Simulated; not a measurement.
# ErCo2Si2, r2SCAN: a self-consistent calculation at fixed positions

Program: an electronic-structure code (development build), plane waves with its own PAW datasets. The cell matches entry 2207083 of the Crystallography Open Database, at 1.040 times its volume per atom.

## Input

Lengths are in Å, energies in eV and positions fractional. Keys for the starting density, mixing and convergence are left out.

```yaml
crystal:
  lattice:
    - [0.0, 3.925262, 0.0]
    - [3.925262, 0.0, 0.0]
    - [1.962631, 1.962631, -4.916203]
  atoms:
    - { symbol: Er, position: [0.0, 0.0, 0.0], spin: 3.0 }
    - { symbol: Co, position: [0.75, 0.25, 0.5], spin: 3.0 }
    - { symbol: Co, position: [0.25, 0.75, 0.5], spin: -3.0 }
    - { symbol: Si, position: [0.3745, 0.3745, 0.251] }
    - { symbol: Si, position: [0.6255, 0.6255, 0.749] }
kpoints:
  mp_grid: { grid: [5, 5, 4], shift: [0.5, 0.5, 0.5] }
magnetization:
  spin_polarized: true
scf:
  occupations: { method: fermi_dirac, width: 0.0674 }
hamiltonian:
  pseudopotentials: { kind: paw }
  xc: r2scan
basis:
  ecutwfc: 500
```

## Result

- Free energy: -23644.4746 eV per cell, -4728.8949 eV per atom (its zero depends on the PAW datasets)
- Energy extrapolated to zero smearing: -23644.4528 eV per cell
- Valence electrons: 64
- k-points at the start of the run: 50 (the crystal's symmetry wasn't imposed)
- Spin: collinear
- Total spin moment of the cell: about 2.9 μB

Electrons near each atom are the smooth valence density's integral over a sphere (radii in Å: Er 1.40, Co 1.39, Si 1.40). The spheres may overlap, only waves up to 11 Å⁻¹ are summed, and the values aren't ionic charges. The spin moments are the program's own, from other spheres that don't overlap.

| Atom | Electrons | Spin moment, μB |
|---|---|---|
| Er 1 | 19.85 | 2.94 |
| Co 2 | 17.01 | 0.30 |
| Co 3 | 17.01 | -0.30 |
| Si 4 | 3.77 | -0.01 |
| Si 5 | 3.77 | -0.01 |

Long-wave Fourier components of the smooth valence density, as its integral over the cell times exp(-iG·r), in electrons:

| h k l | d, Å | Re | Im |
|---|---|---|---|
| 0 0 1 | 4.916 | -12.0 | 0.00 |
| 0 1 0 | 3.646 | 13.7 | 0.00 |
| 1 0 0 | 3.646 | 13.7 | 0.00 |
| 0 1 1 | 3.646 | 13.7 | 0.00 |
| 1 0 1 | 3.646 | 13.7 | 0.00 |
| 1 1 1 | 2.776 | -9.00 | 0.00 |
| 1 -1 0 | 2.776 | -8.99 | 0.00 |
| 0 1 2 | 2.516 | 13.4 | 0.00 |
| 0 1 -1 | 2.516 | 13.4 | 0.00 |
| 1 0 2 | 2.516 | 13.4 | 0.00 |
| 1 0 -1 | 2.516 | 13.4 | 0.00 |
| 0 0 2 | 2.458 | 33.6 | 0.00 |
| 1 1 0 | 2.417 | 34.3 | 0.00 |
| 1 1 2 | 2.417 | 34.3 | 0.00 |

This state isn't known to be the ground state. An open f shell has many self-consistent states, and a run often ends in a higher one.
